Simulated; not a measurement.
# Ag4Se8Al4, a composed functional: a self-consistent calculation at fixed positions

Program: an electronic-structure code (development build), plane waves with its own PAW datasets. The cell is a slab in vacuum. It was generated, and needn't be a real material.

## Input

Lengths are in Å, energies in eV and positions fractional. Keys for the starting density, mixing and convergence are left out.

```yaml
crystal:
  lattice:
    - [14.556793, 0.0, 0.0]
    - [0.015625, -3.468799, 0.0]
    - [0.0, 0.0, 21.93053243]
  atoms:
    - { symbol: Ag, position: [0.244894, 0.939576, 0.47695988] }
    - { symbol: Ag, position: [0.242731, 0.349487, 0.60173673] }
    - { symbol: Ag, position: [0.757351, 0.469617, 0.43259992] }
    - { symbol: Ag, position: [0.754232, 0.903054, 0.56916717] }
    - { symbol: Se, position: [0.085161, 0.904933, 0.46975107] }
    - { symbol: Se, position: [0.064897, 0.392249, 0.61013493] }
    - { symbol: Se, position: [0.576716, 0.379969, 0.42748669] }
    - { symbol: Se, position: [0.584998, 0.918804, 0.56347624] }
    - { symbol: Se, position: [0.412776, 0.93951, 0.4689959] }
    - { symbol: Se, position: [0.421082, 0.420312, 0.61241251] }
    - { symbol: Se, position: [0.930898, 0.348844, 0.43315195] }
    - { symbol: Se, position: [0.92043, 0.931717, 0.55730427] }
    - { symbol: Al, position: [0.001475, 0.915654, 0.38758749] }
    - { symbol: Al, position: [0.995998, 0.429107, 0.53510767] }
    - { symbol: Al, position: [0.4981, 0.933422, 0.39091022] }
    - { symbol: Al, position: [0.500849, 0.433315, 0.52014783] }
kpoints:
  mp_grid: { grid: [2, 5, 1], shift: [0.5, 0.5, 0.0] }
magnetization:
  spin_polarized: false
scf:
  occupations: { method: fermi_dirac }
  lower_state_search: "off"
hamiltonian:
  pseudopotentials: { kind: paw }
  xc: { exchange: r2scan, correlation: pbe }
efield:
  axis: 3
  dipole_correction: true
  amplitude: -0.046
basis:
  ecutwfc: 500
```

## Result

- Free energy: -76391.6406 eV per cell, -4774.4775 eV per atom (its zero depends on the PAW datasets)
- Energy extrapolated to zero smearing: -76391.5344 eV per cell
- Valence electrons: 216
- k-points at the start of the run: 5
- Spin: not polarised

Electrons near each atom are the smooth valence density's integral over a sphere (radii in Å: Ag 1.40, Se 1.40, Al 1.40). The spheres may overlap, only waves up to 11 Å⁻¹ are summed, and the values aren't ionic charges.

| Atom | Electrons |
|---|---|
| Ag 1 | 18.14 |
| Ag 2 | 17.94 |
| Ag 3 | 17.93 |
| Ag 4 | 18.07 |
| Se 5 | 15.52 |
| Se 6 | 15.30 |
| Se 7 | 15.54 |
| Se 8 | 15.33 |
| Se 9 | 15.57 |
| Se 10 | 14.96 |
| Se 11 | 15.52 |
| Se 12 | 15.60 |
| Al 13 | 2.68 |
| Al 14 | 3.83 |
| Al 15 | 2.79 |
| Al 16 | 2.86 |

Long-wave Fourier components of the smooth valence density, as its integral over the cell times exp(-iG·r), in electrons:

| h k l | d, Å | Re | Im |
|---|---|---|---|
| 0 0 1 | 21.930 | -192 | 18.8 |
| 1 0 0 | 14.557 | 4.12 | -0.54 |
| 1 0 1 | 12.128 | 9.83 | -0.44 |
| 1 0 -1 | 12.128 | -18.0 | -1.74 |
| 0 0 2 | 10.965 | 129 | -25.8 |
| 1 0 2 | 8.758 | -15.0 | 2.73 |
| 1 0 -2 | 8.758 | 22.8 | 5.01 |
| 0 0 3 | 7.310 | -51.5 | 15.4 |
| 2 0 0 | 7.278 | 4.54 | 0.28 |
| 2 0 1 | 6.908 | -2.73 | -3.19 |
| 2 0 -1 | 6.908 | -2.57 | 2.51 |
| 1 0 3 | 6.533 | 7.45 | -1.82 |
| 1 0 -3 | 6.533 | -14.4 | -4.35 |
| 2 0 2 | 6.064 | -1.62 | 5.45 |

This state isn't known to be the ground state.
